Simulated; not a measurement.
# Te2Y, a composed functional: a self-consistent calculation at fixed positions

Program: an electronic-structure code (development build), plane waves with its own PAW datasets. The cell is a known structure type with other elements put in, then strained and with its atoms displaced. It was generated, and needn't be a real material.

## Input

Lengths are in Å, energies in eV and positions fractional. Keys for the starting density, mixing and convergence are left out.

```yaml
crystal:
  lattice:
    - [4.895782, 0.009249, -0.168534]
    - [-2.439881, 4.209457, 0.12658]
    - [-0.161921, 0.046942, 4.395824]
  atoms:
    - { symbol: Te, position: [0.332705, 0.627242, 0.529886] }
    - { symbol: Te, position: [0.673927, 0.311506, 0.460528] }
    - { symbol: "Y", position: [0.017515, 0.998937, 0.930377] }
kpoints:
  mp_grid: { grid: [4, 4, 4], shift: [0.0, 0.0, 0.0] }
magnetization:
  spin_polarized: false
scf:
  occupations: { method: fermi_dirac }
  lower_state_search: "off"
hamiltonian:
  pseudopotentials: { kind: paw }
  xc: { exchange: { rpw86: 0.34, slater: 0.66 }, correlation: lda }
basis:
  ecutwfc: 420
```

## Result

- Free energy: -17642.5332 eV per cell, -5880.8444 eV per atom (its zero depends on the PAW datasets)
- Energy extrapolated to zero smearing: -17642.4998 eV per cell
- Valence electrons: 43
- k-points at the start of the run: 36
- Spin: not polarised

Electrons near each atom are the smooth valence density's integral over a sphere (radii in Å: Te 1.40, Y 1.40). The spheres may overlap, only waves up to 11 Å⁻¹ are summed, and the values aren't ionic charges.

| Atom | Electrons |
|---|---|
| Te 1 | 14.26 |
| Te 2 | 14.23 |
| Y 3 | 8.73 |

Long-wave Fourier components of the smooth valence density, as the integral over the cell of the density times exp(-iG·r), in electrons:

| h k l | d, Å | Re | Im |
|---|---|---|---|
| 0 0 1 | 4.387 | -17.2 | 2.44 |
| 1 0 0 | 4.236 | -4.38 | -0.56 |
| 1 -1 0 | 4.218 | -3.98 | 1.58 |
| 0 1 0 | 4.213 | -5.71 | -2.46 |
| 1 -1 -1 | 3.156 | 17.1 | -6.01 |
| 1 0 -1 | 3.128 | 9.98 | -3.13 |
| 0 1 1 | 3.071 | 11.4 | 3.79 |
| 0 1 -1 | 3.007 | 17.9 | -0.03 |
| 1 0 1 | 2.972 | 17.0 | 1.79 |
| 1 -1 1 | 2.937 | 9.63 | 0.72 |
| 2 -1 0 | 2.443 | 18.9 | -4.48 |
| 1 1 0 | 2.440 | 19.1 | 2.20 |
| 1 -2 0 | 2.430 | 17.9 | -6.50 |
| 2 -1 -1 | 2.202 | -10.0 | 1.35 |

This state isn't known to be the ground state.
